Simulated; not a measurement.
# Ge8Ag8Ba4, PBE: a self-consistent calculation at fixed positions

Program: an electronic-structure code (development build), plane waves with its own PAW datasets. The cell is strained, with displaced atoms. It was generated, and needn't be a real material.

## Input

Lengths are in Å, energies in eV and positions fractional. Keys for the starting density, mixing and convergence are left out.

```yaml
crystal:
  lattice:
    - [-2.301969, 6.721062, 5.193052]
    - [6.753511, -2.25732, 5.149565]
    - [2.186153, 2.141503, -5.115617]
  atoms:
    - { symbol: Ge, position: [0.181195, 0.173426, 0.620275] }
    - { symbol: Ge, position: [0.147226, 0.690912, 0.079378] }
    - { symbol: Ge, position: [0.705241, 0.179749, 0.142315] }
    - { symbol: Ge, position: [0.687263, 0.692081, 0.626338] }
    - { symbol: Ge, position: [0.313678, 0.300127, 0.437692] }
    - { symbol: Ge, position: [0.326816, 0.811416, 0.933834] }
    - { symbol: Ge, position: [0.792045, 0.322426, 0.879984] }
    - { symbol: Ge, position: [0.808046, 0.802708, 0.360403] }
    - { symbol: Ag, position: [0.400699, 0.138032, 0.008684] }
    - { symbol: Ag, position: [0.362201, 0.622018, 0.487246] }
    - { symbol: Ag, position: [0.87332, 0.093627, 0.487911] }
    - { symbol: Ag, position: [0.847499, 0.616543, 0.992823] }
    - { symbol: Ag, position: [0.119323, 0.380667, 0.998175] }
    - { symbol: Ag, position: [0.111976, 0.883217, 0.500309] }
    - { symbol: Ag, position: [0.623791, 0.378918, 0.482186] }
    - { symbol: Ag, position: [0.616012, 0.893868, 0.009212] }
    - { symbol: Ba, position: [0.022254, 0.001931, 0.980541] }
    - { symbol: Ba, position: [0.967383, 0.498351, 0.516436] }
    - { symbol: Ba, position: [0.497405, 0.011239, 0.500103] }
    - { symbol: Ba, position: [0.505818, 0.495068, 0.015482] }
kpoints:
  mp_grid: { grid: [3, 3, 4], shift: [0.5, 0.5, 0.0] }
magnetization:
  spin_polarized: false
scf:
  occupations: { method: cold, width: 0.1803 }
  lower_state_search: "off"
hamiltonian:
  pseudopotentials: { kind: paw }
  xc: pbe
basis:
  ecutwfc: 420
```

## Result

- Free energy: -118884.7004 eV per cell, -5944.2350 eV per atom (its zero depends on the PAW datasets)
- Energy extrapolated to zero smearing: -118884.7027 eV per cell
- Valence electrons: 304
- k-points at the start of the run: 19
- Spin: not polarised

Electrons near each atom are the smooth valence density's integral over a sphere (radii in Å: Ge 1.40, Ag 1.40, Ba 1.40). The spheres may overlap, only waves up to 11 Å⁻¹ are summed, and the values aren't ionic charges.

| Atom | Electrons |
|---|---|
| Ge 1 | 13.29 |
| Ge 2 | 13.14 |
| Ge 3 | 13.30 |
| Ge 4 | 13.12 |
| Ge 5 | 13.08 |
| Ge 6 | 13.10 |
| Ge 7 | 13.11 |
| Ge 8 | 13.29 |
| Ag 9 | 18.25 |
| Ag 10 | 18.06 |
| Ag 11 | 18.36 |
| Ag 12 | 18.45 |
| Ag 13 | 18.15 |
| Ag 14 | 18.30 |
| Ag 15 | 18.35 |
| Ag 16 | 18.36 |
| Ba 17 | 7.47 |
| Ba 18 | 7.53 |
| Ba 19 | 7.50 |
| Ba 20 | 7.51 |

Long-wave Fourier components of the smooth valence density, as its integral over the cell times exp(-iG·r), in electrons:

| h k l | d, Å | Re | Im |
|---|---|---|---|
| 0 1 0 | 8.221 | 3.15 | -0.43 |
| 1 0 0 | 8.190 | -1.31 | 8.29 |
| 1 -1 0 | 6.376 | 2.37 | -8.26 |
| 1 0 -1 | 5.419 | -8.78 | -0.91 |
| 0 1 -1 | 5.377 | -5.39 | 8.83 |
| 1 1 0 | 5.360 | -1.67 | 3.26 |
| 0 0 1 | 5.275 | 1.95 | -3.45 |
| 1 1 -1 | 5.143 | -94.5 | 1.79 |
| 0 2 0 | 4.111 | -29.3 | -2.29 |
| 2 0 0 | 4.095 | -36.9 | -3.94 |
| 1 -1 -1 | 4.087 | -56.3 | -4.56 |
| 1 -1 1 | 4.043 | -52.6 | 3.88 |
| 2 0 -1 | 4.017 | 1.54 | -5.48 |
| 0 2 -1 | 3.989 | -4.15 | 1.00 |

This state isn't known to be the ground state.
